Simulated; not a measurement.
# Sb2Al2La, PBE0: a self-consistent calculation at fixed positions

Program: an electronic-structure code (development build), plane waves with its own PAW datasets. The cell is a known structure type with other elements put in, at an estimated volume. It was generated, and needn't be a real material.

## Input

Lengths are in Å, energies in eV and positions fractional. Keys for the starting density, mixing and convergence are left out.

```yaml
crystal:
  lattice:
    - [2.317026, 4.013205, 0.0]
    - [-2.317026, 4.013205, 0.0]
    - [0.0, 0.0, 7.563091]
  atoms:
    - { symbol: Sb, position: [0.3333, 0.3334, 0.27192] }
    - { symbol: Sb, position: [0.6667, 0.6666, 0.72808] }
    - { symbol: Al, position: [0.3333, 0.3334, 0.6387] }
    - { symbol: Al, position: [0.6667, 0.6666, 0.3613] }
    - { symbol: La, position: [0.0, 0.0, 0.0] }
kpoints:
  mp_grid: { grid: [3, 3, 1], shift: [0, 0, 0] }
magnetization:
  spin_polarized: false
scf:
  occupations: { method: methfessel_paxton, width: 0.0883 }
hamiltonian:
  pseudopotentials: { kind: paw }
  xc: pbe0
basis:
  ecutwfc: 420
```

## Result

The hybrid ran on the mesh above. Its free energy and density were then corrected to a 5×5×3 mesh, by adding the change that a PBE run showed between the two meshes.

- Free energy: -20306.8647 eV per cell, -4061.3729 eV per atom (its zero depends on the PAW datasets)
- Valence electrons: 47
- k-points at the start of the run: 4
- Spin: not polarised

Electrons near each atom are the smooth valence density's integral over a sphere (radii in Å: Sb 1.40, Al 1.40, La 1.40). The spheres may overlap, only waves up to 11 Å⁻¹ are summed, and the values aren't ionic charges.

| Atom | Electrons |
|---|---|
| Sb 1 | 13.25 |
| Sb 2 | 13.25 |
| Al 3 | 1.95 |
| Al 4 | 1.95 |
| La 5 | 8.12 |

Long-wave Fourier components of the smooth valence density, as its integral over the cell times exp(-iG·r), in electrons:

| h k l | d, Å | Re | Im |
|---|---|---|---|
| 0 0 1 | 7.563 | 2.37 | 0.00 |
| 0 1 0 | 4.013 | -6.22 | 0.00 |
| 1 0 0 | 4.013 | -6.11 | 0.00 |
| 1 1 0 | 4.013 | -6.11 | 0.00 |
| 0 0 2 | 3.781 | -15.1 | 0.00 |
| 0 1 1 | 3.545 | -9.30 | 0.00 |
| 0 1 -1 | 3.545 | 23.1 | 0.00 |
| 1 0 1 | 3.545 | -9.25 | 0.00 |
| 1 0 -1 | 3.545 | 23.1 | 0.00 |
| 1 1 1 | 3.545 | 23.1 | 0.00 |
| 1 1 -1 | 3.545 | -9.25 | 0.00 |
| 0 1 2 | 2.752 | 14.7 | 0.00 |
| 0 1 -2 | 2.752 | 7.90 | 0.00 |
| 1 0 2 | 2.752 | 14.7 | 0.00 |

This state isn't known to be the ground state.
